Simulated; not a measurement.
# Nb, PBE: a self-consistent calculation at fixed positions

Program: an electronic-structure code (development build), plane waves with its own PAW datasets. The cell is a known structure type with other elements put in, at an estimated volume. It was generated, and needn't be a real material.

## Input

Lengths are in Å, energies in eV and positions fractional. Keys for the starting density, mixing and convergence are left out.

```yaml
crystal:
  lattice:
    - [-1.599234, 1.599234, 1.599234]
    - [1.599234, -1.599234, 1.599234]
    - [1.599234, 1.599234, -1.599234]
  atoms:
    - { symbol: Nb, position: [0.0, 0.0, 0.0] }
kpoints:
  mp_grid: { grid: [8, 8, 8], shift: [0.0, 0.0, 0.0] }
magnetization:
  spin_polarized: false
scf:
  occupations: { method: fermi_dirac }
  lower_state_search: "off"
hamiltonian:
  pseudopotentials: { kind: paw }
  xc: pbe
basis:
  ecutwfc: 420
```

## Result

- Free energy: -4552.2136 eV per cell, -4552.2136 eV per atom (its zero depends on the PAW datasets)
- Energy extrapolated to zero smearing: -4552.1914 eV per cell
- Valence electrons: 13
- k-points at the start of the run: 29
- Spin: not polarised

Electrons near each atom are the smooth valence density's integral over a sphere (radii in Å: Nb 1.40). The spheres may overlap, only waves up to 11 Å⁻¹ are summed, and the values aren't ionic charges.

| Atom | Electrons |
|---|---|
| Nb 1 | 11.73 |

Long-wave Fourier components of the smooth valence density, as its integral over the cell times exp(-iG·r), in electrons:

| h k l | d, Å | Re | Im |
|---|---|---|---|
| 0 0 1 | 2.262 | 4.61 | 0.00 |
| 0 1 0 | 2.262 | 4.61 | 0.00 |
| 0 1 -1 | 2.262 | 4.61 | 0.00 |
| 1 0 0 | 2.262 | 4.61 | 0.00 |
| 1 0 -1 | 2.262 | 4.61 | 0.00 |
| 1 -1 0 | 2.262 | 4.61 | 0.00 |
| 1 1 -1 | 1.599 | 2.18 | 0.00 |
| 1 -1 1 | 1.599 | 2.18 | 0.00 |
| 1 -1 -1 | 1.599 | 2.18 | 0.00 |
| 0 1 1 | 1.306 | 1.03 | 0.00 |
| 0 1 -2 | 1.306 | 1.03 | 0.00 |
| 0 2 -1 | 1.306 | 1.03 | 0.00 |
| 1 0 1 | 1.306 | 1.03 | 0.00 |
| 1 0 -2 | 1.306 | 1.03 | 0.00 |

This state isn't known to be the ground state.
